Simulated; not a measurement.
# Ni2Ti2O6, r2SCAN: a self-consistent calculation at fixed positions

Program: an electronic-structure code (development build), plane waves with its own PAW datasets. The cell is a known structure type with other elements put in, at an estimated volume. It was generated, and needn't be a real material.

## Input

Lengths are in Å, energies in eV and positions fractional. Keys for the starting density, mixing and convergence are left out.

```yaml
crystal:
  lattice:
    - [2.54765525, 4.41266539, 0.0]
    - [-2.54765525, 4.41266539, 0.0]
    - [0.0, -2.94177693, 4.56163599]
  atoms:
    - { symbol: Ni, position: [0.2871, 0.2871, 0.8613] }
    - { symbol: Ni, position: [0.7871, 0.7871, 0.3613] }
    - { symbol: Ti, position: [0.0, 0.0, 0.0] }
    - { symbol: Ti, position: [0.5, 0.5, 0.5] }
    - { symbol: O, position: [0.109, 0.3638, 0.1923] }
    - { symbol: O, position: [0.7195, 0.109, 0.1923] }
    - { symbol: O, position: [0.3638, 0.7195, 0.1923] }
    - { symbol: O, position: [0.2195, 0.8638, 0.6923] }
    - { symbol: O, position: [0.8638, 0.609, 0.6923] }
    - { symbol: O, position: [0.609, 0.2195, 0.6923] }
kpoints:
  mp_grid: { grid: [4, 4, 4], shift: [0.0, 0.0, 0.0] }
magnetization:
  spin_polarized: false
scf:
  occupations: { method: tetrahedron }
  lower_state_search: "off"
hamiltonian:
  pseudopotentials: { kind: paw }
  xc: r2scan
basis:
  ecutwfc: 500
```

## Result

- Free energy: -20116.8617 eV per cell, -2011.6862 eV per atom (its zero depends on the PAW datasets)
- Valence electrons: 96
- k-points at the start of the run: 13
- Spin: not polarised

Electrons near each atom are the smooth valence density's integral over a sphere (radii in Å: Ni 1.38, Ti 1.40, O 0.95). The spheres may overlap, only waves up to 11 Å⁻¹ are summed, and the values aren't ionic charges.

| Atom | Electrons |
|---|---|
| Ni 1 | 17.58 |
| Ni 2 | 17.58 |
| Ti 3 | 11.93 |
| Ti 4 | 11.93 |
| O 5 | 5.74 |
| O 6 | 5.74 |
| O 7 | 5.74 |
| O 8 | 5.74 |
| O 9 | 5.74 |
| O 10 | 5.74 |

Long-wave Fourier components of the smooth valence density, as the integral over the cell of the density times exp(-iG·r), in electrons:

| h k l | d, Å | Re | Im |
|---|---|---|---|
| 0 1 -1 | 3.708 | -6.23 | -15.2 |
| 1 0 -1 | 3.708 | -6.23 | -15.2 |
| 1 1 0 | 3.708 | -6.23 | 15.2 |
| 0 1 1 | 2.704 | 25.0 | -21.3 |
| 1 0 1 | 2.704 | 25.0 | -21.3 |
| 1 1 -2 | 2.704 | 25.0 | 21.3 |
| 1 2 -1 | 2.548 | 26.0 | 0.00 |
| 1 -1 0 | 2.548 | 26.0 | 0.00 |
| 2 1 -1 | 2.548 | 26.0 | 0.00 |
| 0 0 2 | 2.281 | -8.77 | 8.61 |
| 1 2 0 | 2.224 | 15.7 | 6.03 |
| 1 2 -2 | 2.224 | -15.7 | 6.03 |
| 2 1 0 | 2.224 | -15.7 | -6.03 |
| 2 1 -2 | 2.224 | 15.7 | -6.03 |

This state isn't known to be the ground state. Spin polarisation was switched off, and a magnetic state may lie much lower.
